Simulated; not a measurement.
# Ni4N2, a composed functional: a self-consistent calculation at fixed positions

Program: an electronic-structure code (development build), plane waves with its own PAW datasets. The cell is a known structure type with other elements put in, then strained and with its atoms displaced. It was generated, and needn't be a real material.

## Input

Lengths are in Å, energies in eV and positions fractional. Keys for the starting density, mixing and convergence are left out.

```yaml
crystal:
  lattice:
    - [0.074531, 3.006171, 2.983386]
    - [2.946921, -0.022912, 3.080829]
    - [2.866902, 3.023595, 0.057107]
  atoms:
    - { symbol: Ni, position: [0.628641, 0.624692, 0.620073], spin: 2.0 }
    - { symbol: Ni, position: [0.117871, 0.617031, 0.633421], spin: 2.0 }
    - { symbol: Ni, position: [0.621654, 0.620952, 0.130128], spin: 2.0 }
    - { symbol: Ni, position: [0.624075, 0.120701, 0.621107], spin: 2.0 }
    - { symbol: "N", position: [0.01726, 0.988485, 0.991066] }
    - { symbol: "N", position: [0.246768, 0.260448, 0.24213] }
kpoints:
  mp_grid: { grid: [5, 5, 5], shift: [0.5, 0.5, 0.0] }
magnetization:
  spin_polarized: true
scf:
  occupations: { method: fermi_dirac }
hamiltonian:
  pseudopotentials: { kind: paw }
  xc:
    exchange: { pbe: { weight: 1.0, kappa: 1.033, mu: 0.2475 } }
    correlation: { pbe: 1.0 }
basis:
  ecutwfc: 420
```

## Result

- Free energy: -24172.8957 eV per cell, -4028.8160 eV per atom (its zero depends on the PAW datasets)
- Energy extrapolated to zero smearing: -24172.7856 eV per cell
- Valence electrons: 82
- k-points at the start of the run: 63
- Spin: collinear, with every site's spin moment under 0.01 μB

Electrons near each atom are the smooth valence density's integral over a sphere (radii in Å: Ni 1.38, N 1.02). The spheres may overlap, only waves up to 11 Å⁻¹ are summed, and the values aren't ionic charges.

| Atom | Electrons |
|---|---|
| Ni 1 | 18.94 |
| Ni 2 | 19.23 |
| Ni 3 | 19.17 |
| Ni 4 | 18.86 |
| N 5 | 4.42 |
| N 6 | 4.41 |

Long-wave Fourier components of the smooth valence density, as its integral over the cell times exp(-iG·r), in electrons:

| h k l | d, Å | Re | Im |
|---|---|---|---|
| 0 1 0 | 3.500 | -17.6 | 16.6 |
| 1 1 1 | 3.466 | -15.8 | -17.8 |
| 0 0 1 | 3.373 | -16.8 | 16.5 |
| 1 0 0 | 3.348 | -16.2 | 16.7 |
| 1 0 1 | 3.026 | 0.79 | -0.35 |
| 1 1 0 | 3.000 | -1.39 | -0.02 |
| 0 1 1 | 2.867 | -0.22 | 0.42 |
| 0 1 -1 | 2.145 | 4.42 | -0.07 |
| 1 2 1 | 2.129 | 4.45 | 0.47 |
| 2 1 1 | 2.116 | 4.40 | 0.14 |
| 1 -1 0 | 2.083 | 4.27 | -0.23 |
| 1 1 2 | 2.080 | 4.27 | 0.80 |
| 1 0 -1 | 2.020 | 4.13 | -2.74 |
| 1 2 0 | 1.837 | 15.8 | 15.2 |

This state isn't known to be the ground state.
